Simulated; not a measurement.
# Cs4B8Sn2H2, PBE: a self-consistent calculation at fixed positions

Program: an electronic-structure code (development build), plane waves with its own PAW datasets. The cell is disordered. It was generated, and needn't be a real material.

## Input

Lengths are in Å, energies in eV and positions fractional. Keys for the starting density, mixing and convergence are left out.

```yaml
crystal:
  lattice:
    - [7.468064, 0.250291, 0.526232]
    - [0.221419, 6.751155, 0.389528]
    - [0.539625, 1.180423, 8.389918]
  atoms:
    - { symbol: Cs, position: [0.4021, 0.376125, 0.794646] }
    - { symbol: Cs, position: [0.67704, 0.901753, 0.595003] }
    - { symbol: Cs, position: [0.003139, 0.399225, 0.493957] }
    - { symbol: Cs, position: [0.568809, 0.689109, 0.186031] }
    - { symbol: B, position: [0.422449, 0.271315, 0.391933] }
    - { symbol: B, position: [0.888684, 0.694001, 0.893097] }
    - { symbol: B, position: [0.823198, 0.2964, 0.205536] }
    - { symbol: B, position: [0.116342, 0.324945, 0.110942] }
    - { symbol: B, position: [0.795583, 0.172369, 0.828412] }
    - { symbol: B, position: [0.847879, 0.038333, 0.094567] }
    - { symbol: B, position: [0.071437, 0.045447, 0.81053] }
    - { symbol: B, position: [0.216704, 0.085301, 0.290937] }
    - { symbol: Sn, position: [0.199353, 0.834767, 0.565969] }
    - { symbol: Sn, position: [0.107668, 0.807773, 0.173144] }
    - { symbol: H, position: [0.983741, 0.563223, 0.100385] }
    - { symbol: H, position: [0.606783, 0.07678, 0.985094] }
kpoints:
  mp_grid: { grid: [3, 3, 2], shift: [0.5, 0.0, 0.0] }
magnetization:
  spin_polarized: false
scf:
  occupations: { method: fermi_dirac, width: 0.0192 }
  lower_state_search: "off"
hamiltonian:
  pseudopotentials: { kind: paw }
  xc: pbe
basis:
  ecutwfc: 420
```

## Result

- Free energy: -35984.9821 eV per cell, -2249.0614 eV per atom (its zero depends on the PAW datasets)
- Energy extrapolated to zero smearing: -35984.9791 eV per cell
- Valence electrons: 90
- k-points at the start of the run: 10
- Spin: not polarised

Electrons near each atom are the smooth valence density's integral over a sphere (radii in Å: Cs 1.40, B 1.15, Sn 1.40, H 0.66). The spheres may overlap, only waves up to 11 Å⁻¹ are summed, and the values aren't ionic charges.

| Atom | Electrons |
|---|---|
| Cs 1 | 6.70 |
| Cs 2 | 6.70 |
| Cs 3 | 6.72 |
| Cs 4 | 6.71 |
| B 5 | 2.02 |
| B 6 | 1.99 |
| B 7 | 2.15 |
| B 8 | 2.16 |
| B 9 | 2.17 |
| B 10 | 2.21 |
| B 11 | 2.11 |
| B 12 | 2.25 |
| Sn 13 | 12.11 |
| Sn 14 | 12.15 |
| H 15 | 0.54 |
| H 16 | 0.53 |

Long-wave Fourier components of the smooth valence density, as its integral over the cell times exp(-iG·r), in electrons:

| h k l | d, Å | Re | Im |
|---|---|---|---|
| 0 0 1 | 8.255 | -6.14 | -6.00 |
| 1 0 0 | 7.412 | 13.5 | -12.0 |
| 0 1 0 | 6.626 | 8.32 | 13.5 |
| 1 0 1 | 5.899 | -2.12 | 0.31 |
| 0 1 1 | 5.727 | 4.60 | -1.51 |
| 1 0 -1 | 5.198 | 2.23 | 13.8 |
| 1 1 0 | 5.052 | 12.1 | 2.87 |
| 1 1 1 | 4.836 | -4.33 | 2.91 |
| 1 -1 0 | 4.835 | -2.99 | -6.91 |
| 0 1 -1 | 4.745 | -10.3 | -3.45 |
| 1 -1 -1 | 4.279 | 13.6 | -2.36 |
| 0 0 2 | 4.128 | -2.87 | -18.6 |
| 1 -1 1 | 4.073 | 4.94 | 2.58 |
| 1 1 -1 | 3.924 | 7.84 | 7.61 |

This state isn't known to be the ground state.
